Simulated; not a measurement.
# HgO2Rb2, PBE: a self-consistent calculation at fixed positions

Program: an electronic-structure code (development build), plane waves with its own PAW datasets. The cell is strained, with displaced atoms. It was generated, and needn't be a real material.

## Input

Lengths are in Å, energies in eV and positions fractional. Keys for the starting density, mixing and convergence are left out.

```yaml
crystal:
  lattice:
    - [-0.005897, 4.157982, -0.041511]
    - [4.211426, -0.005897, -0.117211]
    - [2.30438, 2.147447, -7.370266]
  atoms:
    - { symbol: Hg, position: [0.037227, 0.048398, 0.992805] }
    - { symbol: O, position: [0.130215, 0.159637, 0.666542] }
    - { symbol: O, position: [0.861349, 0.866137, 0.272637] }
    - { symbol: Rb, position: [0.338985, 0.331963, 0.338668] }
    - { symbol: Rb, position: [0.630267, 0.71324, 0.658215] }
kpoints:
  mp_grid: { grid: [5, 5, 3], shift: [0.0, 0.5, 0.0] }
magnetization:
  spin_polarized: false
scf:
  occupations: { method: fermi_dirac }
  lower_state_search: "off"
hamiltonian:
  pseudopotentials: { kind: paw }
  xc: pbe
basis:
  ecutwfc: 420
```

## Result

- Free energy: -21482.1421 eV per cell, -4296.4284 eV per atom (its zero depends on the PAW datasets)
- Energy extrapolated to zero smearing: -21482.1416 eV per cell
- Valence electrons: 50
- k-points at the start of the run: 38
- Spin: not polarised

Electrons near each atom are the smooth valence density's integral over a sphere (radii in Å: Hg 1.40, O 0.95, Rb 1.40). The spheres may overlap, only waves up to 11 Å⁻¹ are summed, and the values aren't ionic charges.

| Atom | Electrons |
|---|---|
| Hg 1 | 18.55 |
| O 2 | 5.45 |
| O 3 | 5.51 |
| Rb 4 | 7.52 |
| Rb 5 | 7.49 |

Long-wave Fourier components of the smooth valence density, as the integral over the cell of the density times exp(-iG·r), in electrons:

| h k l | d, Å | Re | Im |
|---|---|---|---|
| 0 0 1 | 7.281 | 6.13 | 0.04 |
| 0 1 1 | 4.103 | 13.9 | -2.34 |
| 1 0 1 | 4.019 | 16.0 | -2.08 |
| 0 1 0 | 3.983 | 16.6 | -4.49 |
| 1 0 0 | 3.977 | 14.8 | -4.00 |
| 0 0 2 | 3.641 | 2.19 | -1.81 |
| 0 1 2 | 3.270 | 13.4 | -6.65 |
| 1 0 2 | 3.189 | 13.2 | -4.50 |
| 1 0 -1 | 3.127 | 12.7 | -1.43 |
| 0 1 -1 | 3.095 | 12.0 | -3.35 |
| 1 -1 0 | 2.962 | 28.8 | 3.66 |
| 1 1 1 | 2.952 | 27.7 | -4.92 |
| 1 1 2 | 2.787 | 2.63 | -6.16 |
| 1 -1 -1 | 2.768 | 7.42 | -0.01 |

This state isn't known to be the ground state.
